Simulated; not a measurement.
# Bi2As4HoBr, PBE: a self-consistent calculation at fixed positions

Program: an electronic-structure code (development build), plane waves with its own PAW datasets. The cell is a known structure type with other elements put in, then strained and with its atoms displaced. It was generated, and needn't be a real material.

## Input

Lengths are in Å, energies in eV and positions fractional. Keys for the starting density, mixing and convergence are left out.

```yaml
crystal:
  lattice:
    - [4.218564, -0.008777, -0.03673]
    - [-0.008777, 4.339719, -0.040247]
    - [-0.086869, -0.095188, 10.516016]
  atoms:
    - { symbol: Bi, position: [0.492444, 0.552019, 0.724179] }
    - { symbol: Bi, position: [0.43965, 0.516624, 0.297656] }
    - { symbol: As, position: [0.488597, 0.070772, 0.855687] }
    - { symbol: As, position: [0.024616, 0.49412, 0.81669] }
    - { symbol: As, position: [0.419557, 0.996922, 0.136718] }
    - { symbol: As, position: [0.038528, 0.493615, 0.138552] }
    - { symbol: Ho, position: [0.981647, 0.010825, 0.963267] }
    - { symbol: Br, position: [0.967194, 0.993354, 0.487259] }
kpoints:
  mp_grid: { grid: [4, 4, 2], shift: [0.5, 0.0, 0.5] }
magnetization:
  spin_polarized: false
scf:
  occupations: { method: fermi_dirac }
  lower_state_search: "off"
hamiltonian:
  pseudopotentials: { kind: paw }
  xc: pbe
basis:
  ecutwfc: 420
```

## Result

- Free energy: -58312.6172 eV per cell, -7289.0771 eV per atom (its zero depends on the PAW datasets)
- Energy extrapolated to zero smearing: -58312.3559 eV per cell
- Valence electrons: 118
- k-points at the start of the run: 16
- Spin: not polarised

Electrons near each atom are the smooth valence density's integral over a sphere (radii in Å: Bi 1.40, As 1.40, Ho 1.40, Br 1.40). The spheres may overlap, only waves up to 11 Å⁻¹ are summed, and the values aren't ionic charges.

| Atom | Electrons |
|---|---|
| Bi 1 | 13.29 |
| Bi 2 | 12.93 |
| As 3 | 14.67 |
| As 4 | 14.79 |
| As 5 | 14.20 |
| As 6 | 14.31 |
| Ho 7 | 19.64 |
| Br 8 | 5.99 |

Long-wave Fourier components of the smooth valence density, as its integral over the cell times exp(-iG·r), in electrons:

| h k l | d, Å | Re | Im |
|---|---|---|---|
| 0 0 1 | 10.514 | 40.0 | 7.11 |
| 0 0 2 | 5.257 | -15.4 | 8.35 |
| 0 1 0 | 4.339 | -0.47 | -2.39 |
| 1 0 0 | 4.218 | 1.81 | -12.9 |
| 0 1 -1 | 4.037 | 15.4 | -6.80 |
| 0 1 1 | 3.985 | 19.9 | -4.36 |
| 1 0 -1 | 3.938 | 21.3 | -7.50 |
| 1 0 1 | 3.892 | 6.29 | -1.91 |
| 0 0 3 | 3.505 | -20.2 | -3.99 |
| 0 1 -2 | 3.377 | 31.5 | -9.04 |
| 1 0 -2 | 3.318 | 31.1 | 5.94 |
| 0 1 2 | 3.317 | 41.8 | 3.46 |
| 1 0 2 | 3.263 | 21.0 | 9.25 |
| 1 -1 0 | 3.031 | -6.72 | 4.62 |

This state isn't known to be the ground state.
